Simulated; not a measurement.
# Co2Be4S8, r2SCAN: a self-consistent calculation at fixed positions

Program: an electronic-structure code (development build), plane waves with its own PAW datasets. The cell is a known structure type with other elements put in, at an estimated volume. It was generated, and needn't be a real material.

## Input

Lengths are in Å, energies in eV and positions fractional. Keys for the starting density, mixing and convergence are left out.

```yaml
crystal:
  lattice:
    - [0.0, 4.789805, 4.789805]
    - [4.789805, 0.0, 4.789805]
    - [4.789805, 4.789805, 0.0]
  atoms:
    - { symbol: Co, position: [0.125, 0.125, 0.125] }
    - { symbol: Co, position: [0.875, 0.875, 0.875] }
    - { symbol: Be, position: [0.5, 0.5, 0.5] }
    - { symbol: Be, position: [0.0, 0.5, 0.5] }
    - { symbol: Be, position: [0.5, 0.5, 0.0] }
    - { symbol: Be, position: [0.5, 0.0, 0.5] }
    - { symbol: S, position: [0.2601, 0.2601, 0.2601] }
    - { symbol: S, position: [0.2803, 0.7399, 0.7399] }
    - { symbol: S, position: [0.2601, 0.2601, 0.7197] }
    - { symbol: S, position: [0.7399, 0.2803, 0.7399] }
    - { symbol: S, position: [0.7197, 0.2601, 0.2601] }
    - { symbol: S, position: [0.7399, 0.7399, 0.7399] }
    - { symbol: S, position: [0.2601, 0.7197, 0.2601] }
    - { symbol: S, position: [0.7399, 0.7399, 0.2803] }
kpoints:
  mp_grid: { grid: [3, 3, 3], shift: [0.0, 0.0, 0.0] }
magnetization:
  spin_polarized: false
scf:
  occupations: { method: fermi_dirac }
  lower_state_search: "off"
hamiltonian:
  pseudopotentials: { kind: paw }
  xc: r2scan
basis:
  ecutwfc: 500
```

## Result

- Free energy: -17887.2731 eV per cell, -1277.6624 eV per atom (its zero depends on the PAW datasets)
- Energy extrapolated to zero smearing: -17887.0931 eV per cell
- Valence electrons: 90
- k-points at the start of the run: 4
- Spin: not polarised

Electrons near each atom are the smooth valence density's integral over a sphere (radii in Å: Co 1.39, Be 1.31, S 1.32). The spheres may overlap, only waves up to 11 Å⁻¹ are summed, and the values aren't ionic charges.

| Atom | Electrons |
|---|---|
| Co 1 | 16.74 |
| Co 2 | 16.74 |
| Be 3 | 1.96 |
| Be 4 | 1.96 |
| Be 5 | 1.96 |
| Be 6 | 1.96 |
| S 7 | 5.35 |
| S 8 | 5.35 |
| S 9 | 5.35 |
| S 10 | 5.35 |
| S 11 | 5.35 |
| S 12 | 5.35 |
| S 13 | 5.35 |
| S 14 | 5.35 |

Long-wave Fourier components of the smooth valence density, as its integral over the cell times exp(-iG·r), in electrons:

| h k l | d, Å | Re | Im |
|---|---|---|---|
| 0 0 1 | 5.531 | 15.4 | 0.00 |
| 0 1 0 | 5.531 | 15.4 | 0.00 |
| 1 0 0 | 5.531 | 15.4 | 0.00 |
| 1 1 1 | 5.531 | -15.4 | 0.00 |
| 0 1 -1 | 3.387 | 26.7 | 0.00 |
| 1 0 -1 | 3.387 | 26.7 | 0.00 |
| 1 1 2 | 3.387 | -26.7 | 0.00 |
| 1 2 1 | 3.387 | -26.7 | 0.00 |
| 1 -1 0 | 3.387 | 26.7 | 0.00 |
| 2 1 1 | 3.387 | -26.7 | 0.00 |
| 0 1 2 | 2.888 | -17.7 | 0.00 |
| 0 2 1 | 2.888 | -17.7 | 0.00 |
| 1 0 2 | 2.888 | -17.7 | 0.00 |
| 1 1 -1 | 2.888 | 17.7 | 0.00 |

This state isn't known to be the ground state.
